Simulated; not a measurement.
# Ca2Ag4, r2SCAN: a self-consistent calculation at fixed positions

Program: an electronic-structure code (development build), plane waves with its own PAW datasets. The cell is a known structure type with other elements put in, at an estimated volume. It was generated, and needn't be a real material.

## Input

Lengths are in Å, energies in eV and positions fractional. Keys for the starting density, mixing and convergence are left out.

```yaml
crystal:
  lattice:
    - [-2.368982, 3.848237, 4.036518]
    - [4.737963, 0.0, 0.0]
    - [2.368982, 3.848237, -4.036518]
  atoms:
    - { symbol: Ca, position: [0.78875, 0.53875, 0.71125] }
    - { symbol: Ca, position: [0.21125, 0.46125, 0.28875] }
    - { symbol: Ag, position: [0.61225, 0.16449, 0.28327] }
    - { symbol: Ag, position: [0.21673, 0.16449, 0.88775] }
    - { symbol: Ag, position: [0.38775, 0.83551, 0.71673] }
    - { symbol: Ag, position: [0.78327, 0.83551, 0.11225] }
kpoints:
  mp_grid: { grid: [3, 5, 3], shift: [0.5, 0.5, 0.5] }
magnetization:
  spin_polarized: false
scf:
  occupations: { method: gaussian, width: 0.2374 }
  lower_state_search: "off"
hamiltonian:
  pseudopotentials: { kind: paw }
  xc: r2scan
basis:
  ecutwfc: 500
```

## Result

- Free energy: -34060.7799 eV per cell, -5676.7966 eV per atom (its zero depends on the PAW datasets)
- Energy extrapolated to zero smearing: -34060.7502 eV per cell
- Valence electrons: 96
- k-points at the start of the run: 16
- Spin: not polarised

Electrons near each atom are the smooth valence density's integral over a sphere (radii in Å: Ca 1.40, Ag 1.40). The spheres may overlap, only waves up to 11 Å⁻¹ are summed, and the values aren't ionic charges.

| Atom | Electrons |
|---|---|
| Ca 1 | 8.32 |
| Ca 2 | 8.32 |
| Ag 3 | 18.10 |
| Ag 4 | 18.10 |
| Ag 5 | 18.10 |
| Ag 6 | 18.10 |

Long-wave Fourier components of the smooth valence density, as its integral over the cell times exp(-iG·r), in electrons:

| h k l | d, Å | Re | Im |
|---|---|---|---|
| 0 0 1 | 5.571 | 14.7 | 0.00 |
| 1 0 0 | 5.571 | -14.7 | 0.00 |
| 0 1 0 | 4.086 | 17.6 | 0.00 |
| 1 -1 -1 | 4.086 | 17.6 | 0.00 |
| 1 0 -1 | 4.037 | -16.5 | 0.00 |
| 1 0 1 | 3.848 | 33.3 | 0.00 |
| 0 1 -1 | 2.854 | 18.7 | 0.00 |
| 1 1 0 | 2.854 | -18.7 | 0.00 |
| 1 -1 -2 | 2.854 | 18.7 | 0.00 |
| 2 -1 -1 | 2.854 | -18.7 | 0.00 |
| 0 1 2 | 2.801 | 29.6 | 0.00 |
| 1 1 1 | 2.801 | 29.6 | 0.00 |
| 1 -1 1 | 2.801 | 29.6 | 0.00 |
| 2 -1 0 | 2.801 | 29.6 | 0.00 |

This state isn't known to be the ground state.
